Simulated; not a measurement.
# AgSbLi2, r2SCAN with spin-orbit coupling: a self-consistent calculation at fixed positions

Program: an electronic-structure code (development build), plane waves with its own PAW datasets. The cell matches entry 1509445 of the Crystallography Open Database, at 1.039 times its volume per atom.

## Input

Lengths are in Å, energies in eV and positions fractional. Keys for the starting density, mixing and convergence are left out.

```yaml
crystal:
  lattice:
    - [0.0, 3.333999, 3.333999]
    - [3.333999, 0.0, 3.333999]
    - [3.333999, 3.333999, 0.0]
  atoms:
    - { symbol: Ag, position: [0.75, 0.75, 0.75] }
    - { symbol: Sb, position: [0.0, 0.0, 0.0] }
    - { symbol: Li, position: [0.25, 0.25, 0.25] }
    - { symbol: Li, position: [0.5, 0.5, 0.5] }
kpoints:
  mp_grid: { grid: [5, 5, 5], shift: [0.0, 0.0, 0.0] }
magnetization:
  noncollinear: true
  spin_orbit: true
scf:
  occupations: { method: methfessel_paxton, width: 0.0315 }
hamiltonian:
  pseudopotentials: { kind: paw_fr }
  xc: r2scan
basis:
  ecutwfc: 500
```

## Result

- Free energy: -14496.8262 eV per cell, -3624.2066 eV per atom (its zero depends on the PAW datasets)
- Energy extrapolated to zero smearing: -14496.8262 eV per cell
- Valence electrons: 40
- k-points at the start of the run: 10
- Spin: spinor wavefunctions, with every site's spin moment under 0.01 μB

Electrons near each atom are the smooth valence density's integral over a sphere (radii in Å: Ag 1.40, Sb 1.40, Li 1.40). The spheres may overlap, only waves up to 11 Å⁻¹ are summed, and the values aren't ionic charges.

| Atom | Electrons |
|---|---|
| Ag 1 | 18.09 |
| Sb 2 | 13.21 |
| Li 3 | 2.63 |
| Li 4 | 2.53 |

Long-wave Fourier components of the smooth valence density, as its integral over the cell times exp(-iG·r), in electrons:

| h k l | d, Å | Re | Im |
|---|---|---|---|
| 0 0 1 | 3.850 | 8.63 | 12.6 |
| 0 1 0 | 3.850 | 8.63 | 12.6 |
| 1 0 0 | 3.850 | 8.63 | 12.6 |
| 1 1 1 | 3.850 | 8.63 | -12.6 |
| 0 1 1 | 3.334 | -3.90 | 0.00 |
| 1 0 1 | 3.334 | -3.90 | 0.00 |
| 1 1 0 | 3.334 | -3.90 | 0.00 |
| 0 1 -1 | 2.357 | 20.4 | 0.00 |
| 1 0 -1 | 2.357 | 20.4 | 0.00 |
| 1 1 2 | 2.357 | 20.4 | 0.00 |
| 1 2 1 | 2.357 | 20.4 | 0.00 |
| 1 -1 0 | 2.357 | 20.4 | 0.00 |
| 2 1 1 | 2.357 | 20.4 | 0.00 |
| 0 2 1 | 2.010 | 4.33 | -6.91 |

This state isn't known to be the ground state.
